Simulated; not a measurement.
# O6CoReSr2, a composed functional: a self-consistent calculation at fixed positions

Program: an electronic-structure code (development build), plane waves with its own PAW datasets. The cell is strained, with displaced atoms. It was generated, and needn't be a real material.

## Input

Lengths are in Å, energies in eV and positions fractional. Keys for the starting density, mixing and convergence are left out.

```yaml
crystal:
  lattice:
    - [0.028958, 5.593422, -0.086359]
    - [5.625833, 0.028958, -0.044545]
    - [2.85923, 2.872908, -4.049299]
  atoms:
    - { symbol: O, position: [0.252674, 0.301397, 0.988891] }
    - { symbol: O, position: [0.281641, 0.776252, 0.009185] }
    - { symbol: O, position: [0.759454, 0.711388, 0.005225] }
    - { symbol: O, position: [0.705658, 0.192952, 0.013673] }
    - { symbol: Co, position: [0.006678, 0.003148, 0.982097] }
    - { symbol: Re, position: [0.495605, 0.514426, 0.991975] }
    - { symbol: Sr, position: [0.750659, 0.242453, 0.516344] }
    - { symbol: Sr, position: [0.254119, 0.757331, 0.482218] }
    - { symbol: O, position: [0.26027, 0.252769, 0.481389] }
    - { symbol: O, position: [0.746416, 0.739962, 0.521703] }
kpoints:
  mp_grid: { grid: [4, 4, 5], shift: [0.0, 0.5, 0.5] }
magnetization:
  spin_polarized: false
scf:
  occupations: { method: fermi_dirac }
  lower_state_search: "off"
hamiltonian:
  pseudopotentials: { kind: paw }
  xc: { exchange: { rpw86: 0.71, slater: 0.29 }, correlation: lda }
basis:
  ecutwfc: 420
```

## Result

- Free energy: -26646.3837 eV per cell, -2664.6384 eV per atom (its zero depends on the PAW datasets)
- Energy extrapolated to zero smearing: -26646.2635 eV per cell
- Valence electrons: 88
- k-points at the start of the run: 40
- Spin: not polarised

Electrons near each atom are the smooth valence density's integral over a sphere (radii in Å: O 0.95, Co 1.39, Re 1.40, Sr 1.40). The spheres may overlap, only waves up to 11 Å⁻¹ are summed, and the values aren't ionic charges.

| Atom | Electrons |
|---|---|
| O 1 | 5.79 |
| O 2 | 5.78 |
| O 3 | 5.75 |
| O 4 | 5.71 |
| Co 5 | 16.82 |
| Re 6 | 14.71 |
| Sr 7 | 8.03 |
| Sr 8 | 8.05 |
| O 9 | 5.75 |
| O 10 | 5.76 |

Long-wave Fourier components of the smooth valence density, as its integral over the cell times exp(-iG·r), in electrons:

| h k l | d, Å | Re | Im |
|---|---|---|---|
| 1 0 1 | 4.644 | -0.27 | 0.38 |
| 0 1 1 | 4.629 | 3.62 | 1.87 |
| 0 1 0 | 4.561 | 3.67 | 1.03 |
| 1 0 0 | 4.511 | 0.71 | -0.96 |
| 1 1 1 | 3.985 | 21.3 | 1.84 |
| 0 0 1 | 3.982 | 22.3 | 1.57 |
| 1 -1 0 | 3.946 | 21.6 | 1.22 |
| 1 1 2 | 2.865 | 18.8 | 2.71 |
| 1 -1 1 | 2.818 | 18.8 | 4.04 |
| 0 2 1 | 2.812 | 21.7 | -0.21 |
| 2 0 1 | 2.796 | 20.2 | 0.89 |
| 1 -1 -1 | 2.788 | 18.9 | -1.27 |
| 1 1 0 | 2.772 | 18.3 | 0.34 |
| 1 0 2 | 2.427 | 7.11 | 1.28 |

This state isn't known to be the ground state.
